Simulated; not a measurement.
# Te2Zr2, PBE: a self-consistent calculation at fixed positions

Program: an electronic-structure code (development build), plane waves with its own PAW datasets. The cell is strained, with displaced atoms. It was generated, and needn't be a real material.

## Input

Lengths are in Å, energies in eV and positions fractional. Keys for the starting density, mixing and convergence are left out.

```yaml
crystal:
  lattice:
    - [1.863449, 3.335212, -0.030563]
    - [-2.101615, 3.472717, 0.003145]
    - [-0.056943, -0.026742, 6.693319]
  atoms:
    - { symbol: Te, position: [0.332537, 0.341798, 0.25697] }
    - { symbol: Te, position: [0.658444, 0.651036, 0.753763] }
    - { symbol: Zr, position: [0.99541, 0.99573, 0.003553] }
    - { symbol: Zr, position: [0.007096, 0.988572, 0.501366] }
kpoints:
  mp_grid: { grid: [5, 5, 3], shift: [0.0, 0.5, 0.5] }
magnetization:
  spin_polarized: false
scf:
  occupations: { method: fermi_dirac }
  lower_state_search: "off"
hamiltonian:
  pseudopotentials: { kind: paw }
  xc: pbe
basis:
  ecutwfc: 420
```

## Result

- Free energy: -22329.9823 eV per cell, -5582.4956 eV per atom (its zero depends on the PAW datasets)
- Energy extrapolated to zero smearing: -22329.9254 eV per cell
- Valence electrons: 56
- k-points at the start of the run: 38
- Spin: not polarised

Electrons near each atom are the smooth valence density's integral over a sphere (radii in Å: Te 1.40, Zr 1.40). The spheres may overlap, only waves up to 11 Å⁻¹ are summed, and the values aren't ionic charges.

| Atom | Electrons |
|---|---|
| Te 1 | 14.45 |
| Te 2 | 14.44 |
| Zr 3 | 10.23 |
| Zr 4 | 10.27 |

Long-wave Fourier components of the smooth valence density, as the integral over the cell of the density times exp(-iG·r), in electrons:

| h k l | d, Å | Re | Im |
|---|---|---|---|
| 0 0 1 | 6.692 | -0.29 | -0.13 |
| 0 1 0 | 3.528 | 2.07 | 0.43 |
| 1 1 0 | 3.398 | 5.06 | 0.13 |
| 0 0 2 | 3.346 | -7.21 | 0.99 |
| 1 0 0 | 3.321 | 2.65 | -0.41 |
| 0 1 1 | 3.135 | -16.0 | -0.19 |
| 0 1 -1 | 3.107 | 16.1 | 0.71 |
| 1 1 -1 | 3.041 | -17.2 | -1.20 |
| 1 1 1 | 3.019 | 17.3 | 0.38 |
| 1 0 -1 | 2.997 | 16.0 | 1.53 |
| 1 0 1 | 2.952 | -15.6 | 0.43 |
| 0 1 2 | 2.441 | 17.8 | -0.23 |
| 0 1 -2 | 2.415 | 17.0 | 1.45 |
| 1 1 -2 | 2.395 | 15.0 | 1.39 |

This state isn't known to be the ground state.
